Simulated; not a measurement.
# Ga4ErV2, LDA: a self-consistent calculation at fixed positions

Program: an electronic-structure code (development build), plane waves with its own PAW datasets. The cell is strained, with displaced atoms. It was generated, and needn't be a real material.

## Input

Lengths are in Å, energies in eV and positions fractional. Keys for the starting density, mixing and convergence are left out.

```yaml
crystal:
  lattice:
    - [-0.004747, -0.062905, 5.166118]
    - [3.26943, -3.402256, 2.619623]
    - [3.28583, 3.413909, -2.625592]
  atoms:
    - { symbol: Ga, position: [0.304595, 0.014048, 0.603941] }
    - { symbol: Ga, position: [0.247417, 0.434754, 0.972751] }
    - { symbol: Ga, position: [0.712473, 0.983598, 0.435107] }
    - { symbol: Ga, position: [0.665833, 0.63347, 0.984605] }
    - { symbol: Er, position: [0.020604, 0.986872, 0.994184] }
    - { symbol: V, position: [0.731795, 0.542544, 0.505205] }
    - { symbol: V, position: [0.28198, 0.481178, 0.48704] }
kpoints:
  mp_grid: { grid: [5, 4, 4], shift: [0.5, 0.5, 0.5] }
magnetization:
  spin_polarized: false
scf:
  occupations: { method: gaussian, width: 0.0174 }
  lower_state_search: "off"
hamiltonian:
  pseudopotentials: { kind: paw }
  xc: lda
basis:
  ecutwfc: 420
```

## Result

- Free energy: -32412.2335 eV per cell, -4630.3191 eV per atom (its zero depends on the PAW datasets)
- Energy extrapolated to zero smearing: -32412.2301 eV per cell
- Valence electrons: 100
- k-points at the start of the run: 40
- Spin: not polarised

Electrons near each atom are the smooth valence density's integral over a sphere (radii in Å: Ga 1.40, Er 1.40, V 1.40). The spheres may overlap, only waves up to 11 Å⁻¹ are summed, and the values aren't ionic charges.

| Atom | Electrons |
|---|---|
| Ga 1 | 12.38 |
| Ga 2 | 12.36 |
| Ga 3 | 12.39 |
| Ga 4 | 12.32 |
| Er 5 | 20.24 |
| V 6 | 12.31 |
| V 7 | 12.26 |

Long-wave Fourier components of the smooth valence density, as its integral over the cell times exp(-iG·r), in electrons:

| h k l | d, Å | Re | Im |
|---|---|---|---|
| 0 0 1 | 4.711 | -0.27 | 5.44 |
| 0 1 0 | 4.695 | 1.60 | 7.06 |
| 1 1 -1 | 4.150 | 6.96 | -1.11 |
| 1 0 -1 | 4.061 | 10.3 | -4.37 |
| 1 0 0 | 4.056 | 2.78 | -3.21 |
| 1 1 0 | 4.053 | 1.08 | -0.80 |
| 0 1 -1 | 3.376 | 0.93 | 2.19 |
| 0 1 1 | 3.278 | 2.05 | 3.97 |
| 1 1 -2 | 2.623 | 19.8 | 1.29 |
| 1 2 -1 | 2.615 | 23.0 | -3.43 |
| 2 1 -1 | 2.583 | 31.5 | 3.55 |
| 1 0 -2 | 2.577 | 14.7 | -0.09 |
| 1 0 1 | 2.573 | 23.0 | -4.80 |
| 1 -1 0 | 2.570 | 25.9 | 3.59 |

This state isn't known to be the ground state.
